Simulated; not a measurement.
# O10Mn2Tl2Rh4, PBE +U: a self-consistent calculation at fixed positions

Program: an electronic-structure code (development build), plane waves with its own PAW datasets. The cell is a known structure type with other elements put in, at an estimated volume. It was generated, and needn't be a real material.

## Input

Lengths are in Å, energies in eV and positions fractional. Keys for the starting density, mixing and convergence are left out.

```yaml
crystal:
  lattice:
    - [3.39120845, 0.0, 8.4031502]
    - [0.0, 3.39120845, 0.0]
    - [3.39120845, 0.0, -8.4031502]
  atoms:
    - { symbol: O, position: [0.25, 0.5, 0.25] }
    - { symbol: O, position: [0.75, 0.5, 0.75] }
    - { symbol: Mn, position: [0.25, 0.0, 0.75], spin: 4.5 }
    - { symbol: Mn, position: [0.75, 0.0, 0.25], spin: 4.5 }
    - { symbol: O, position: [0.0, 0.0, 0.5] }
    - { symbol: O, position: [0.5, 0.0, 0.0] }
    - { symbol: O, position: [0.25, 0.5, 0.75] }
    - { symbol: O, position: [0.75, 0.5, 0.25] }
    - { symbol: Tl, position: [0.0, 0.0, 0.0] }
    - { symbol: Tl, position: [0.5, 0.0, 0.5] }
    - { symbol: O, position: [0.15, 0.0, 0.85] }
    - { symbol: O, position: [0.65, 0.0, 0.35] }
    - { symbol: O, position: [0.35, 0.0, 0.65] }
    - { symbol: O, position: [0.85, 0.0, 0.15] }
    - { symbol: Rh, position: [0.404, 0.5, 0.096], spin: 1.0 }
    - { symbol: Rh, position: [0.904, 0.5, 0.596], spin: 1.0 }
    - { symbol: Rh, position: [0.096, 0.5, 0.404], spin: 1.0 }
    - { symbol: Rh, position: [0.596, 0.5, 0.904], spin: 1.0 }
kpoints:
  mp_grid: { grid: [3, 5, 3], shift: [0.0, 0.0, 0.0] }
magnetization:
  spin_polarized: true
scf:
  occupations: { method: fermi_dirac }
hamiltonian:
  pseudopotentials: { kind: paw }
  xc: pbe
  hubbard:
    projectors: all-electron-ortho-atomic
    sites:
      - { species: Mn, l: d, u: 3.89, j: 0.54 }
      - { species: Rh, l: d, u: 3.84, j: 0.49 }
basis:
  ecutwfc: 420
```

## Result

- Free energy: -61933.6595 eV per cell, -3440.7589 eV per atom (its zero depends on the PAW datasets)
- Energy extrapolated to zero smearing: -61933.6283 eV per cell
- Valence electrons: 184
- k-points at the start of the run: 23 (the crystal's symmetry wasn't imposed)
- Spin: collinear
- Total spin moment of the cell: about 0.0 μB

Electrons near each atom are the smooth valence density's integral over a sphere (radii in Å: O 0.95, Mn 1.40, Tl 1.40, Rh 1.40). The spheres may overlap, only waves up to 11 Å⁻¹ are summed, and the values aren't ionic charges. The spin moments are the program's own, from other spheres that don't overlap.

| Atom | Electrons | Spin moment, μB |
|---|---|---|
| O 1 | 5.51 | 0.00 |
| O 2 | 5.51 | 0.00 |
| Mn 3 | 19.39 | 2.04 |
| Mn 4 | 19.39 | -2.04 |
| O 5 | 6.03 | 0.12 |
| O 6 | 6.03 | -0.12 |
| O 7 | 6.04 | 0.05 |
| O 8 | 6.04 | -0.05 |
| Tl 9 | 11.24 | 0.00 |
| Tl 10 | 11.24 | 0.00 |
| O 11 | 5.78 | 0.03 |
| O 12 | 5.78 | -0.03 |
| O 13 | 5.78 | 0.01 |
| O 14 | 5.78 | -0.01 |
| Rh 15 | 15.79 | -2.04 |
| Rh 16 | 15.79 | 2.04 |
| Rh 17 | 15.80 | 2.00 |
| Rh 18 | 15.80 | -2.00 |

Long-wave Fourier components of the smooth valence density, as its integral over the cell times exp(-iG·r), in electrons:

| h k l | d, Å | Re | Im |
|---|---|---|---|
| 1 0 -1 | 8.403 | -45.9 | 0.01 |
| 2 0 -2 | 4.202 | 17.4 | -0.01 |
| 0 1 0 | 3.391 | 0.61 | 0.00 |
| 1 0 1 | 3.391 | 0.63 | -0.02 |
| 0 0 2 | 3.145 | -5.69 | -0.05 |
| 1 1 -1 | 3.145 | -5.64 | -0.06 |
| 1 -1 -1 | 3.145 | -5.64 | -0.06 |
| 2 0 0 | 3.145 | -5.66 | 0.05 |
| 3 0 -3 | 2.801 | 34.0 | -0.01 |
| 1 0 -3 | 2.639 | 37.7 | 0.09 |
| 2 1 -2 | 2.639 | 37.7 | -0.09 |
| 2 -1 -2 | 2.639 | 37.7 | -0.09 |
| 3 0 -1 | 2.639 | 37.8 | 0.10 |
| 1 1 1 | 2.398 | 69.5 | 0.01 |

This state isn't known to be the ground state.
